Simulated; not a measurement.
# Pb2Sb2O4Cl2, r2SCAN: a self-consistent calculation at fixed positions

Program: an electronic-structure code (development build), plane waves with its own PAW datasets. The cell matches entry 9010005 of the Crystallography Open Database, at 0.980 times its volume per atom.

## Input

Lengths are in Å, energies in eV and positions fractional. Keys for the starting density, mixing and convergence are left out.

```yaml
crystal:
  lattice:
    - [2.78217813, 6.08027327, 0.0]
    - [2.78217813, -6.08027327, 0.0]
    - [0.0, 0.0, -5.41042528]
  atoms:
    - { symbol: Pb, position: [0.3812, 0.6188, 0.75] }
    - { symbol: Pb, position: [0.6188, 0.3812, 0.25] }
    - { symbol: Sb, position: [0.0795, 0.9205, 0.75] }
    - { symbol: Sb, position: [0.9205, 0.0795, 0.25] }
    - { symbol: O, position: [0.2183, 0.2183, 0.0] }
    - { symbol: O, position: [0.7817, 0.7817, 0.5] }
    - { symbol: O, position: [0.7817, 0.7817, 0.0] }
    - { symbol: O, position: [0.2183, 0.2183, 0.5] }
    - { symbol: Cl, position: [0.7458, 0.2542, 0.75] }
    - { symbol: Cl, position: [0.2542, 0.7458, 0.25] }
kpoints:
  mp_grid: { grid: [4, 4, 4], shift: [0.5, 0.5, 0.5] }
magnetization:
  spin_polarized: false
scf:
  occupations: { method: fermi_dirac }
  lower_state_search: "off"
hamiltonian:
  pseudopotentials: { kind: paw }
  xc: r2scan
basis:
  ecutwfc: 500
```

## Result

- Free energy: -41285.2805 eV per cell, -4128.5281 eV per atom (its zero depends on the PAW datasets)
- Energy extrapolated to zero smearing: -41285.2805 eV per cell
- Valence electrons: 96
- k-points at the start of the run: 12
- Spin: not polarised

Electrons near each atom are the smooth valence density's integral over a sphere (radii in Å: Pb 1.40, Sb 1.40, O 0.95, Cl 1.28). The spheres may overlap, only waves up to 11 Å⁻¹ are summed, and the values aren't ionic charges.

| Atom | Electrons |
|---|---|
| Pb 1 | 11.78 |
| Pb 2 | 11.78 |
| Sb 3 | 13.33 |
| Sb 4 | 13.33 |
| O 5 | 5.77 |
| O 6 | 5.77 |
| O 7 | 5.77 |
| O 8 | 5.77 |
| Cl 9 | 6.21 |
| Cl 10 | 6.21 |

Long-wave Fourier components of the smooth valence density, as its integral over the cell times exp(-iG·r), in electrons:

| h k l | d, Å | Re | Im |
|---|---|---|---|
| 1 -1 0 | 6.080 | 26.0 | 0.00 |
| 0 1 0 | 5.060 | 9.15 | 0.00 |
| 1 0 0 | 5.060 | 9.15 | 0.00 |
| 1 -1 1 | 4.042 | -0.34 | 0.00 |
| 1 -1 -1 | 4.042 | 0.34 | 0.00 |
| 0 1 1 | 3.696 | -13.0 | 0.00 |
| 0 1 -1 | 3.696 | 13.0 | 0.00 |
| 1 0 1 | 3.696 | 13.0 | 0.00 |
| 1 0 -1 | 3.696 | -13.0 | 0.00 |
| 1 -2 0 | 3.276 | 15.5 | 0.00 |
| 2 -1 0 | 3.276 | 15.5 | 0.00 |
| 2 -2 0 | 3.040 | 2.93 | 0.00 |
| 1 -2 1 | 2.803 | 33.8 | 0.00 |
| 1 -2 -1 | 2.803 | -33.8 | 0.00 |

This state isn't known to be the ground state.
